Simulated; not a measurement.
# O6Tl6F2C2, a composed functional: a self-consistent calculation at fixed positions

Program: an electronic-structure code (development build), plane waves with its own PAW datasets. The cell is strained, with displaced atoms. It was generated, and needn't be a real material.

## Input

Lengths are in Å, energies in eV and positions fractional. Keys for the starting density, mixing and convergence are left out.

```yaml
crystal:
  lattice:
    - [3.756277, 6.326701, -0.016643]
    - [-3.617198, 6.304485, -0.00329]
    - [-0.010791, -0.009343, 5.936151]
  atoms:
    - { symbol: O, position: [0.684019, 0.501023, 0.255241] }
    - { symbol: O, position: [0.332993, 0.488443, 0.748052] }
    - { symbol: O, position: [0.812837, 0.174665, 0.245576] }
    - { symbol: O, position: [0.195685, 0.821239, 0.74249] }
    - { symbol: O, position: [0.014297, 0.316651, 0.253703] }
    - { symbol: O, position: [0.987591, 0.697991, 0.748312] }
    - { symbol: Tl, position: [0.25036, 0.906301, 0.245656] }
    - { symbol: Tl, position: [0.756545, 0.087092, 0.746332] }
    - { symbol: Tl, position: [0.838647, 0.75373, 0.260763] }
    - { symbol: Tl, position: [0.166881, 0.250744, 0.745741] }
    - { symbol: F, position: [0.498511, 0.00681, 0.997307] }
    - { symbol: F, position: [0.501676, 0.001015, 0.504697] }
    - { symbol: C, position: [0.837221, 0.319509, 0.25457] }
    - { symbol: C, position: [0.170154, 0.667495, 0.755651] }
    - { symbol: Tl, position: [0.403181, 0.344988, 0.241631] }
    - { symbol: Tl, position: [0.592475, 0.656195, 0.749934] }
kpoints:
  mp_grid: { grid: [3, 3, 3], shift: [0.0, 0.5, 0.5] }
magnetization:
  spin_polarized: false
scf:
  occupations: { method: fermi_dirac }
  lower_state_search: "off"
hamiltonian:
  pseudopotentials: { kind: paw }
  xc: { exchange: r2scan, correlation: pbesol }
basis:
  ecutwfc: 500
```

## Result

- Free energy: -74384.2436 eV per cell, -4649.0152 eV per atom (its zero depends on the PAW datasets)
- Energy extrapolated to zero smearing: -74384.2436 eV per cell
- Valence electrons: 136
- k-points at the start of the run: 14
- Spin: not polarised

Electrons near each atom are the smooth valence density's integral over a sphere (radii in Å: O 0.95, Tl 1.40, F 0.96, C 1.06). The spheres may overlap, only waves up to 11 Å⁻¹ are summed, and the values aren't ionic charges.

| Atom | Electrons |
|---|---|
| O 1 | 6.06 |
| O 2 | 6.02 |
| O 3 | 6.21 |
| O 4 | 6.09 |
| O 5 | 5.97 |
| O 6 | 6.04 |
| Tl 7 | 11.14 |
| Tl 8 | 11.16 |
| Tl 9 | 11.15 |
| Tl 10 | 11.16 |
| F 11 | 6.70 |
| F 12 | 6.70 |
| C 13 | 6.76 |
| C 14 | 6.49 |
| Tl 15 | 11.14 |
| Tl 16 | 11.15 |

Long-wave Fourier components of the smooth valence density, as its integral over the cell times exp(-iG·r), in electrons:

| h k l | d, Å | Re | Im |
|---|---|---|---|
| 1 0 0 | 6.407 | -6.22 | -0.42 |
| 0 1 0 | 6.329 | 6.25 | -0.17 |
| 1 1 0 | 6.315 | -5.36 | 0.92 |
| 0 0 1 | 5.936 | -0.94 | 0.35 |
| 1 0 -1 | 4.364 | -11.1 | 0.12 |
| 1 0 1 | 4.344 | 9.12 | -2.25 |
| 0 1 1 | 4.333 | -10.6 | -0.44 |
| 1 1 -1 | 4.332 | 10.6 | 0.14 |
| 0 1 -1 | 4.326 | 10.6 | -1.36 |
| 1 1 1 | 4.319 | -9.31 | 0.50 |
| 1 -1 0 | 3.686 | -0.45 | 0.32 |
| 2 1 0 | 3.678 | 1.60 | 0.62 |
| 1 2 0 | 3.634 | -1.95 | 1.77 |
| 2 0 0 | 3.203 | -10.1 | 1.94 |

This state isn't known to be the ground state.
